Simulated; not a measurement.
# O6Co2Ba2, PBE: a self-consistent calculation at fixed positions

Program: an electronic-structure code (development build), plane waves with its own PAW datasets. The cell is disordered. It was generated, and needn't be a real material.

## Input

Lengths are in Å, energies in eV and positions fractional. Keys for the starting density, mixing and convergence are left out.

```yaml
crystal:
  lattice:
    - [4.695699, 0.26385, 0.274431]
    - [0.017194, 5.879985, 0.027392]
    - [0.751439, 0.554114, 4.860819]
  atoms:
    - { symbol: O, position: [0.277397, 0.705876, 0.503622] }
    - { symbol: O, position: [0.927303, 0.558924, 0.728741] }
    - { symbol: O, position: [0.845083, 0.7304, 0.272795] }
    - { symbol: Co, position: [0.697728, 0.41199, 0.36491] }
    - { symbol: Co, position: [0.399527, 0.991978, 0.248496] }
    - { symbol: Ba, position: [0.374757, 0.45011, 0.930514] }
    - { symbol: Ba, position: [0.739589, 0.971894, 0.681524] }
    - { symbol: O, position: [0.997629, 0.980552, 0.168153] }
    - { symbol: O, position: [0.074857, 0.528761, 0.402102] }
    - { symbol: O, position: [0.220552, 0.858461, 0.791692] }
kpoints:
  mp_grid: { grid: [4, 3, 4], shift: [0.5, 0.5, 0.5] }
magnetization:
  spin_polarized: false
scf:
  occupations: { method: fermi_dirac }
  lower_state_search: "off"
hamiltonian:
  pseudopotentials: { kind: paw }
  xc: pbe
basis:
  ecutwfc: 420
```

## Result

- Free energy: -25537.6672 eV per cell, -2553.7667 eV per atom (its zero depends on the PAW datasets)
- Energy extrapolated to zero smearing: -25537.4642 eV per cell
- Valence electrons: 90
- k-points at the start of the run: 24
- Spin: not polarised

Electrons near each atom are the smooth valence density's integral over a sphere (radii in Å: O 0.95, Co 1.39, Ba 1.40). The spheres may overlap, only waves up to 11 Å⁻¹ are summed, and the values aren't ionic charges.

| Atom | Electrons |
|---|---|
| O 1 | 5.55 |
| O 2 | 5.55 |
| O 3 | 5.53 |
| Co 4 | 16.57 |
| Co 5 | 16.48 |
| Ba 6 | 7.53 |
| Ba 7 | 7.56 |
| O 8 | 5.49 |
| O 9 | 5.56 |
| O 10 | 5.53 |

Long-wave Fourier components of the smooth valence density, as its integral over the cell times exp(-iG·r), in electrons:

| h k l | d, Å | Re | Im |
|---|---|---|---|
| 0 1 0 | 5.836 | -1.14 | 10.4 |
| 0 0 1 | 4.806 | -13.6 | -19.9 |
| 1 0 0 | 4.598 | -3.73 | 1.13 |
| 0 1 1 | 3.922 | 5.79 | -6.96 |
| 1 0 1 | 3.737 | 3.17 | -0.80 |
| 1 1 0 | 3.675 | 1.97 | -5.13 |
| 1 -1 0 | 3.552 | -16.6 | -21.6 |
| 0 1 -1 | 3.530 | 15.5 | 3.39 |
| 1 1 1 | 3.320 | -14.9 | 8.03 |
| 1 0 -1 | 3.021 | -4.52 | -16.0 |
| 1 -1 1 | 2.999 | -3.17 | 8.65 |
| 0 2 0 | 2.918 | 26.3 | 13.1 |
| 1 -1 -1 | 2.733 | 26.4 | 1.11 |
| 1 1 -1 | 2.636 | 8.22 | -0.47 |

This state isn't known to be the ground state.
